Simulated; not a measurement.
# BiClO3, r2SCAN with spin-orbit coupling: a self-consistent calculation at fixed positions

Program: an electronic-structure code (development build), plane waves with its own PAW datasets. The cell is a known structure type with other elements put in, then strained and with its atoms displaced. It was generated, and needn't be a real material.

## Input

Lengths are in Å, energies in eV and positions fractional. Keys for the starting density, mixing and convergence are left out.

```yaml
crystal:
  lattice:
    - [2.998728, 1.751117, 2.580397]
    - [-3.02036, 1.749682, 2.606619]
    - [-0.012059, -3.490254, 2.5864]
  atoms:
    - { symbol: Bi, position: [0.976887, 0.013566, 0.002815] }
    - { symbol: Cl, position: [0.458209, 0.465645, 0.466438] }
    - { symbol: O, position: [0.526628, 0.1702, 0.526841] }
    - { symbol: O, position: [0.538348, 0.518131, 0.148061] }
    - { symbol: O, position: [0.153703, 0.540185, 0.525148] }
kpoints:
  mp_grid: { grid: [4, 4, 4], shift: [0.0, 0.0, 0.0] }
magnetization:
  noncollinear: true
  spin_orbit: true
scf:
  occupations: { method: methfessel_paxton, width: 0.0916 }
hamiltonian:
  pseudopotentials: { kind: paw_fr }
  xc: r2scan
basis:
  ecutwfc: 500
```

## Result

- Free energy: -15156.3522 eV per cell, -3031.2704 eV per atom (its zero depends on the PAW datasets)
- Energy extrapolated to zero smearing: -15156.3522 eV per cell
- Valence electrons: 40
- k-points at the start of the run: 36
- Spin: spinor wavefunctions, with every site's spin moment under 0.01 μB

Electrons near each atom are the smooth valence density's integral over a sphere (radii in Å: Bi 1.40, Cl 1.28, O 0.95). The spheres may overlap, only waves up to 11 Å⁻¹ are summed, and the values aren't ionic charges.

| Atom | Electrons |
|---|---|
| Bi 1 | 12.69 |
| Cl 2 | 10.85 |
| O 3 | 6.23 |
| O 4 | 6.03 |
| O 5 | 6.15 |

Long-wave Fourier components of the smooth valence density, as its integral over the cell times exp(-iG·r), in electrons:

| h k l | d, Å | Re | Im |
|---|---|---|---|
| 0 1 0 | 4.351 | -1.73 | -4.49 |
| 0 0 1 | 4.340 | -1.12 | -3.59 |
| 1 0 0 | 4.322 | -1.28 | -1.76 |
| 0 1 1 | 3.127 | 11.7 | 6.81 |
| 1 1 0 | 3.126 | 12.4 | 8.84 |
| 1 0 1 | 3.104 | 11.7 | 9.15 |
| 1 0 -1 | 3.022 | 9.01 | 1.85 |
| 0 1 -1 | 3.021 | 9.79 | -0.72 |
| 1 -1 0 | 3.010 | 9.25 | 0.82 |
| 1 1 1 | 2.591 | 7.27 | -12.8 |
| 1 1 -1 | 2.485 | 11.1 | -4.71 |
| 1 -1 -1 | 2.479 | 11.7 | 5.99 |
| 1 -1 1 | 2.467 | 11.1 | -2.87 |
| 0 2 0 | 2.175 | 11.1 | -5.63 |

This state isn't known to be the ground state.
